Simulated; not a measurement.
# Zn3Ho, PBE: a self-consistent calculation at fixed positions

Program: an electronic-structure code (development build), plane waves with its own PAW datasets. The cell is a known structure type with other elements put in, at an estimated volume. It was generated, and needn't be a real material.

## Input

Lengths are in Å, energies in eV and positions fractional. Keys for the starting density, mixing and convergence are left out.

```yaml
crystal:
  lattice:
    - [4.018739, 0.0, 0.0]
    - [0.0, 4.018739, 0.0]
    - [0.0, 0.0, 4.018739]
  atoms:
    - { symbol: Zn, position: [0.0, 0.5, 0.5] }
    - { symbol: Zn, position: [0.5, 0.0, 0.5] }
    - { symbol: Zn, position: [0.5, 0.5, 0.0] }
    - { symbol: Ho, position: [0.0, 0.0, 0.0] }
kpoints:
  mp_grid: { grid: [5, 5, 5], shift: [0.5, 0.5, 0.5] }
magnetization:
  spin_polarized: false
scf:
  occupations: { method: fermi_dirac, width: 0.0145 }
  lower_state_search: "off"
hamiltonian:
  pseudopotentials: { kind: paw }
  xc: pbe
basis:
  ecutwfc: 420
```

## Result

- Free energy: -21273.7130 eV per cell, -5318.4282 eV per atom (its zero depends on the PAW datasets)
- Energy extrapolated to zero smearing: -21273.6953 eV per cell
- Valence electrons: 57
- k-points at the start of the run: 10
- Spin: not polarised

Electrons near each atom are the smooth valence density's integral over a sphere (radii in Å: Zn 1.40, Ho 1.40). The spheres may overlap, only waves up to 11 Å⁻¹ are summed, and the values aren't ionic charges.

| Atom | Electrons |
|---|---|
| Zn 1 | 11.31 |
| Zn 2 | 11.31 |
| Zn 3 | 11.31 |
| Ho 4 | 19.14 |

Long-wave Fourier components of the smooth valence density, as the integral over the cell of the density times exp(-iG·r), in electrons:

| h k l | d, Å | Re | Im |
|---|---|---|---|
| 0 0 1 | 4.019 | 6.40 | 0.00 |
| 0 1 0 | 4.019 | 6.40 | 0.00 |
| 1 0 0 | 4.019 | 6.40 | 0.00 |
| 0 1 1 | 2.842 | 4.87 | 0.00 |
| 0 1 -1 | 2.842 | 4.87 | 0.00 |
| 1 0 1 | 2.842 | 4.87 | 0.00 |
| 1 0 -1 | 2.842 | 4.87 | 0.00 |
| 1 1 0 | 2.842 | 4.87 | 0.00 |
| 1 -1 0 | 2.842 | 4.87 | 0.00 |
| 1 1 1 | 2.320 | 32.4 | 0.00 |
| 1 1 -1 | 2.320 | 32.4 | 0.00 |
| 1 -1 1 | 2.320 | 32.4 | 0.00 |
| 1 -1 -1 | 2.320 | 32.4 | 0.00 |
| 0 0 2 | 2.009 | 28.6 | 0.00 |

This state isn't known to be the ground state. Spin polarisation was switched off, and a magnetic state may lie much lower.
